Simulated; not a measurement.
# Cs2Ni2Cl6, r2SCAN with spin-orbit coupling: a self-consistent calculation at fixed positions

Program: an electronic-structure code (development build), plane waves with its own PAW datasets. The cell is strained, with displaced atoms. It was generated, and needn't be a real material.

## Input

Lengths are in Å, energies in eV and positions fractional. Keys for the starting density, mixing and convergence are left out.

```yaml
crystal:
  lattice:
    - [3.337842, 6.349582, -0.080656]
    - [-3.414818, 6.394024, -0.132686]
    - [0.043186, -0.102237, 5.790084]
  atoms:
    - { symbol: Cs, position: [0.31254, 0.337449, 0.770225] }
    - { symbol: Cs, position: [0.672987, 0.6663, 0.251967] }
    - { symbol: Ni, position: [0.994016, 0.014391, 0.017671] }
    - { symbol: Ni, position: [0.986772, 0.992549, 0.503347] }
    - { symbol: Cl, position: [0.109704, 0.200552, 0.244934] }
    - { symbol: Cl, position: [0.837121, 0.26763, 0.72274] }
    - { symbol: Cl, position: [0.666486, 0.177358, 0.31411] }
    - { symbol: Cl, position: [0.850725, 0.845485, 0.750742] }
    - { symbol: Cl, position: [0.135796, 0.684725, 0.305245] }
    - { symbol: Cl, position: [0.310974, 0.827462, 0.729412] }
kpoints:
  mp_grid: { grid: [3, 3, 3], shift: [0.5, 0.5, 0.5] }
magnetization:
  noncollinear: true
  spin_orbit: true
scf:
  occupations: { method: gaussian, width: 0.0123 }
hamiltonian:
  pseudopotentials: { kind: paw_fr }
  xc: r2scan
basis:
  ecutwfc: 500
```

## Result

- Free energy: -29544.8815 eV per cell, -2954.4881 eV per atom (its zero depends on the PAW datasets)
- Energy extrapolated to zero smearing: -29544.8801 eV per cell
- Valence electrons: 96
- k-points at the start of the run: 14
- Spin: spinor wavefunctions, with every site's spin moment under 0.01 μB

Electrons near each atom are the smooth valence density's integral over a sphere (radii in Å: Cs 1.40, Ni 1.38, Cl 1.28). The spheres may overlap, only waves up to 11 Å⁻¹ are summed, and the values aren't ionic charges.

| Atom | Electrons |
|---|---|
| Cs 1 | 6.71 |
| Cs 2 | 6.71 |
| Ni 3 | 17.31 |
| Ni 4 | 18.13 |
| Cl 5 | 6.28 |
| Cl 6 | 6.41 |
| Cl 7 | 6.29 |
| Cl 8 | 6.29 |
| Cl 9 | 6.30 |
| Cl 10 | 6.25 |

Long-wave Fourier components of the smooth valence density, as its integral over the cell times exp(-iG·r), in electrons:

| h k l | d, Å | Re | Im |
|---|---|---|---|
| 1 1 0 | 6.369 | 35.9 | 3.30 |
| 0 1 0 | 5.996 | 33.8 | -1.90 |
| 1 0 0 | 5.936 | 37.2 | 2.93 |
| 0 0 1 | 5.787 | -5.18 | -0.85 |
| 1 1 -1 | 4.358 | -0.29 | -5.62 |
| 0 1 -1 | 4.226 | -0.81 | -3.82 |
| 1 1 1 | 4.212 | -6.17 | -3.45 |
| 1 0 -1 | 4.150 | -2.95 | 0.00 |
| 1 0 1 | 4.138 | 2.18 | -3.87 |
| 0 1 1 | 4.104 | -0.66 | -0.91 |
| 1 2 0 | 3.614 | 29.4 | -0.58 |
| 2 1 0 | 3.575 | 28.3 | 4.25 |
| 1 -1 0 | 3.376 | 27.4 | 4.64 |
| 2 2 0 | 3.184 | 15.4 | 1.22 |

A later search on this cell and these settings reached a state 205 meV per atom lower, so the state above isn't the ground state.
